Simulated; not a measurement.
# B3LiCa4N6, PBE: a self-consistent calculation at fixed positions

Program: an electronic-structure code (development build), plane waves with its own PAW datasets. The cell is a slab in vacuum. It was generated, and needn't be a real material.

## Input

Lengths are in Å, energies in eV and positions fractional. Keys for the starting density, mixing and convergence are left out.

```yaml
crystal:
  lattice:
    - [6.247745, 0.0, 0.0]
    - [-2.100453, -5.90148, 0.0]
    - [0.0, 0.0, 18.1401302]
  atoms:
    - { symbol: B, position: [0.676809, 0.178024, 0.54554754] }
    - { symbol: B, position: [0.422697, 0.416401, 0.41270166] }
    - { symbol: B, position: [0.199573, 0.670584, 0.54776173] }
    - { symbol: Li, position: [0.922202, 0.924449, 0.39403082] }
    - { symbol: Ca, position: [0.200033, 0.161092, 0.55362104] }
    - { symbol: Ca, position: [0.429871, 0.917339, 0.4114686] }
    - { symbol: Ca, position: [0.93308, 0.433869, 0.40501566] }
    - { symbol: Ca, position: [0.647567, 0.669611, 0.54331961] }
    - { symbol: "N", position: [0.770051, 0.088131, 0.49313436] }
    - { symbol: "N", position: [0.233212, 0.203729, 0.40232785] }
    - { symbol: "N", position: [0.587433, 0.228981, 0.6005899] }
    - { symbol: "N", position: [0.619685, 0.604498, 0.41655473] }
    - { symbol: "N", position: [0.079337, 0.770669, 0.49896161] }
    - { symbol: "N", position: [0.279515, 0.587841, 0.60596918] }
kpoints:
  mp_grid: { grid: [3, 3, 1], shift: [0.5, 0.0, 0.0] }
magnetization:
  spin_polarized: false
scf:
  occupations: { method: fermi_dirac }
hamiltonian:
  pseudopotentials: { kind: paw }
  xc: pbe
basis:
  ecutwfc: 420
efield:
  axis: 3
  dipole_correction: true
```

## Result

- Free energy: -10251.9119 eV per cell, -732.2794 eV per atom (its zero depends on the PAW datasets)
- Energy extrapolated to zero smearing: -10251.8541 eV per cell
- Valence electrons: 82
- k-points at the start of the run: 5
- Spin: not polarised

Electrons near each atom are the smooth valence density's integral over a sphere (radii in Å: B 1.15, Li 1.40, Ca 1.40, N 1.02). The spheres may overlap, only waves up to 11 Å⁻¹ are summed, and the values aren't ionic charges.

| Atom | Electrons |
|---|---|
| B 1 | 4.87 |
| B 2 | 3.83 |
| B 3 | 4.13 |
| Li 4 | 2.70 |
| Ca 5 | 8.39 |
| Ca 6 | 8.47 |
| Ca 7 | 8.41 |
| Ca 8 | 8.48 |
| N 9 | 5.05 |
| N 10 | 4.87 |
| N 11 | 5.08 |
| N 12 | 5.01 |
| N 13 | 4.93 |
| N 14 | 4.92 |

Long-wave Fourier components of the smooth valence density, as its integral over the cell times exp(-iG·r), in electrons:

| h k l | d, Å | Re | Im |
|---|---|---|---|
| 0 0 1 | 18.140 | -71.6 | -5.83 |
| 0 0 2 | 9.070 | 45.3 | 8.18 |
| 0 0 3 | 6.047 | -14.2 | -5.74 |
| 0 1 0 | 5.902 | -1.26 | -0.93 |
| 1 0 0 | 5.886 | -5.90 | -2.77 |
| 0 1 1 | 5.612 | 0.91 | -0.84 |
| 0 1 -1 | 5.612 | -0.55 | 0.86 |
| 1 0 1 | 5.599 | 6.12 | -1.09 |
| 1 0 -1 | 5.599 | 3.12 | 4.39 |
| 1 -1 0 | 5.112 | 0.94 | -0.62 |
| 0 1 2 | 4.947 | 1.07 | 3.36 |
| 0 1 -2 | 4.947 | 3.83 | 1.14 |
| 1 0 2 | 4.938 | -3.84 | 5.14 |
| 1 0 -2 | 4.938 | 1.17 | -2.90 |

This state isn't known to be the ground state.
